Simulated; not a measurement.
# Cu2Cr2S4, r2SCAN +U: a self-consistent calculation at fixed positions

Program: an electronic-structure code (development build), plane waves with its own PAW datasets. The cell matches entry 9012113 of the Crystallography Open Database, at 0.977 times its volume per atom.

## Input

Lengths are in Å, energies in eV and positions fractional. Keys for the starting density, mixing and convergence are left out.

```yaml
crystal:
  lattice:
    - [1.72696291, -0.99705667, 12.36700306]
    - [-1.72696291, 0.99706659, 6.18350153]
    - [1.72696291, 2.99118985, 0.0]
  atoms:
    - { symbol: Cu, position: [0.1481, 0.1481, 0.0] }
    - { symbol: Cu, position: [0.6481, 0.1481, 0.5] }
    - { symbol: Cr, position: [0.0, 0.0, 0.0] }
    - { symbol: Cr, position: [0.5, 0.0, 0.5] }
    - { symbol: S, position: [0.2657, 0.2657, 0.0] }
    - { symbol: S, position: [0.7657, 0.2657, 0.5] }
    - { symbol: S, position: [0.2425, 0.7425, 0.5] }
    - { symbol: S, position: [0.7425, 0.7425, 0.0] }
kpoints:
  mp_grid: { grid: [3, 6, 5], shift: [0.0, 0.5, 0.0] }
magnetization:
  spin_polarized: true
scf:
  occupations: { method: fermi_dirac }
hamiltonian:
  pseudopotentials: { kind: paw }
  xc: r2scan
  hubbard:
    projectors: all-electron-ortho-atomic
    sites:
      - { species: Cr, l: d, u_eff: 5.9 }
      - { species: Cu, l: d, u_eff: 6.06 }
basis:
  ecutwfc: 500
```

## Result

- Free energy: -23649.7500 eV per cell, -2956.2188 eV per atom (its zero depends on the PAW datasets)
- Energy extrapolated to zero smearing: -23649.7475 eV per cell
- Valence electrons: 90
- k-points at the start of the run: 27
- Spin: collinear
- Total spin moment of the cell: about 6.0 μB

Electrons near each atom are the smooth valence density's integral over a sphere (radii in Å: Cu 1.40, Cr 1.40, S 1.32). The spheres may overlap, only waves up to 11 Å⁻¹ are summed, and the values aren't ionic charges. The spin moments are the program's own, from other spheres that don't overlap.

| Atom | Electrons | Spin moment, μB |
|---|---|---|
| Cu 1 | 18.71 | -0.04 |
| Cu 2 | 18.71 | -0.04 |
| Cr 3 | 13.43 | 3.13 |
| Cr 4 | 13.43 | 3.13 |
| S 5 | 5.60 | -0.23 |
| S 6 | 5.60 | -0.23 |
| S 7 | 5.61 | -0.17 |
| S 8 | 5.61 | -0.17 |

Long-wave Fourier components of the smooth valence density, as its integral over the cell times exp(-iG·r), in electrons:

| h k l | d, Å | Re | Im |
|---|---|---|---|
| 2 1 0 | 6.184 | -4.07 | -12.4 |
| 4 2 0 | 3.092 | 31.7 | 20.6 |
| 1 0 1 | 2.953 | 35.1 | -23.3 |
| 1 0 -1 | 2.953 | 35.1 | -23.3 |
| 0 1 0 | 2.953 | 35.1 | -23.3 |
| 1 1 1 | 2.847 | 0.31 | -26.9 |
| 1 1 -1 | 2.847 | 0.31 | -26.9 |
| 2 0 0 | 2.847 | 0.31 | -26.9 |
| 3 1 -1 | 2.514 | 0.97 | 14.0 |
| 3 1 1 | 2.514 | 0.97 | 14.0 |
| 2 2 0 | 2.514 | 0.97 | 14.0 |
| 3 2 1 | 2.329 | 11.7 | 25.8 |
| 3 2 -1 | 2.329 | 11.7 | 25.8 |
| 4 1 0 | 2.329 | 11.7 | 25.8 |

This state isn't known to be the ground state.
